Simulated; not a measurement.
# O6NiSr2Cr, r2SCAN: a self-consistent calculation at fixed positions

Program: an electronic-structure code (development build), plane waves with its own PAW datasets. The cell is a known structure type with other elements put in, at an estimated volume. It was generated, and needn't be a real material.

## Input

Lengths are in Å, energies in eV and positions fractional. Keys for the starting density, mixing and convergence are left out.

```yaml
crystal:
  lattice:
    - [0.0, 3.935058, 3.935058]
    - [3.935058, 0.0, 3.935058]
    - [3.935058, 3.935058, 0.0]
  atoms:
    - { symbol: O, position: [0.75, 0.25, 0.25] }
    - { symbol: O, position: [0.25, 0.75, 0.25] }
    - { symbol: O, position: [0.25, 0.75, 0.75] }
    - { symbol: O, position: [0.75, 0.25, 0.75] }
    - { symbol: O, position: [0.25, 0.25, 0.75] }
    - { symbol: O, position: [0.75, 0.75, 0.25] }
    - { symbol: Ni, position: [0.5, 0.5, 0.5], spin: 2.0 }
    - { symbol: Sr, position: [0.25, 0.25, 0.25] }
    - { symbol: Sr, position: [0.75, 0.75, 0.75] }
    - { symbol: Cr, position: [0.0, 0.0, 0.0], spin: 3.0 }
kpoints:
  mp_grid: { grid: [4, 4, 4], shift: [0.0, 0.0, 0.0] }
magnetization:
  spin_polarized: true
  magnetic_field: 62.62
scf:
  occupations: { method: fermi_dirac }
hamiltonian:
  pseudopotentials: { kind: paw }
  xc: r2scan
basis:
  ecutwfc: 500
```

## Result

- Free energy: -19755.8519 eV per cell, -1975.5852 eV per atom (its zero depends on the PAW datasets)
- Energy extrapolated to zero smearing: -19755.7445 eV per cell
- Valence electrons: 88
- k-points at the start of the run: 8
- Spin: collinear
- Total spin moment of the cell: about 2.0 μB

Electrons near each atom are the smooth valence density's integral over a sphere (radii in Å: O 0.95, Ni 1.38, Sr 1.40, Cr 1.40). The spheres may overlap, only waves up to 11 Å⁻¹ are summed, and the values aren't ionic charges. The spin moments are the program's own, from other spheres that don't overlap.

| Atom | Electrons | Spin moment, μB |
|---|---|---|
| O 1 | 5.65 | -0.13 |
| O 2 | 5.65 | -0.13 |
| O 3 | 5.65 | -0.13 |
| O 4 | 5.65 | -0.13 |
| O 5 | 5.65 | -0.13 |
| O 6 | 5.65 | -0.13 |
| Ni 7 | 18.13 | 1.04 |
| Sr 8 | 8.00 | 0.00 |
| Sr 9 | 8.00 | 0.00 |
| Cr 10 | 14.04 | 1.53 |

Long-wave Fourier components of the smooth valence density, as its integral over the cell times exp(-iG·r), in electrons:

| h k l | d, Å | Re | Im |
|---|---|---|---|
| 1 1 1 | 4.544 | -4.24 | 0.00 |
| 0 0 1 | 4.544 | -4.24 | 0.00 |
| 0 1 0 | 4.544 | -4.24 | 0.00 |
| 1 0 0 | 4.544 | -4.24 | 0.00 |
| 0 1 1 | 3.935 | 23.5 | 0.00 |
| 1 0 1 | 3.935 | 23.5 | 0.00 |
| 1 1 0 | 3.935 | 23.5 | 0.00 |
| 1 1 2 | 2.783 | 21.4 | 0.00 |
| 1 2 1 | 2.783 | 21.4 | 0.00 |
| 1 -1 0 | 2.783 | 21.4 | 0.00 |
| 2 1 1 | 2.783 | 21.4 | 0.00 |
| 0 1 -1 | 2.783 | 21.4 | 0.00 |
| 1 0 -1 | 2.783 | 21.4 | 0.00 |
| 0 2 1 | 2.373 | -4.12 | 0.00 |

This state isn't known to be the ground state.
